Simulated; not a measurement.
# Rh3Be, PBE: a self-consistent calculation at fixed positions

Program: an electronic-structure code (development build), plane waves with its own PAW datasets. The cell is a known structure type with other elements put in, at an estimated volume. It was generated, and needn't be a real material.

## Input

Lengths are in Å, energies in eV and positions fractional. Keys for the starting density, mixing and convergence are left out.

```yaml
crystal:
  lattice:
    - [3.690014, 0.0, 0.0]
    - [0.0, 3.690014, 0.0]
    - [0.0, 0.0, 3.690014]
  atoms:
    - { symbol: Rh, position: [0.0, 0.5, 0.5] }
    - { symbol: Rh, position: [0.5, 0.0, 0.5] }
    - { symbol: Rh, position: [0.5, 0.5, 0.0] }
    - { symbol: Be, position: [0.0, 0.0, 0.0] }
kpoints:
  mp_grid: { grid: [5, 5, 5], shift: [0.5, 0.5, 0.5] }
magnetization:
  spin_polarized: false
scf:
  occupations: { method: fermi_dirac, width: 0.1077 }
  lower_state_search: "off"
hamiltonian:
  pseudopotentials: { kind: paw }
  xc: pbe
basis:
  ecutwfc: 420
```

## Result

- Free energy: -19301.8112 eV per cell, -4825.4528 eV per atom (its zero depends on the PAW datasets)
- Energy extrapolated to zero smearing: -19301.7432 eV per cell
- Valence electrons: 53
- k-points at the start of the run: 10
- Spin: not polarised

Electrons near each atom are the smooth valence density's integral over a sphere (radii in Å: Rh 1.40, Be 1.31). The spheres may overlap, only waves up to 11 Å⁻¹ are summed, and the values aren't ionic charges.

| Atom | Electrons |
|---|---|
| Rh 1 | 16.54 |
| Rh 2 | 16.54 |
| Rh 3 | 16.54 |
| Be 4 | 1.97 |

Long-wave Fourier components of the smooth valence density, as its integral over the cell times exp(-iG·r), in electrons:

| h k l | d, Å | Re | Im |
|---|---|---|---|
| 0 0 1 | 3.690 | -11.5 | 0.00 |
| 0 1 0 | 3.690 | -11.5 | 0.00 |
| 1 0 0 | 3.690 | -11.5 | 0.00 |
| 0 1 1 | 2.609 | -9.04 | 0.00 |
| 0 1 -1 | 2.609 | -9.04 | 0.00 |
| 1 0 1 | 2.609 | -9.04 | 0.00 |
| 1 0 -1 | 2.609 | -9.04 | 0.00 |
| 1 1 0 | 2.609 | -9.04 | 0.00 |
| 1 -1 0 | 2.609 | -9.04 | 0.00 |
| 1 1 1 | 2.130 | 22.0 | 0.00 |
| 1 1 -1 | 2.130 | 22.0 | 0.00 |
| 1 -1 1 | 2.130 | 22.0 | 0.00 |
| 1 -1 -1 | 2.130 | 22.0 | 0.00 |
| 0 0 2 | 1.845 | 17.5 | 0.00 |

This state isn't known to be the ground state.
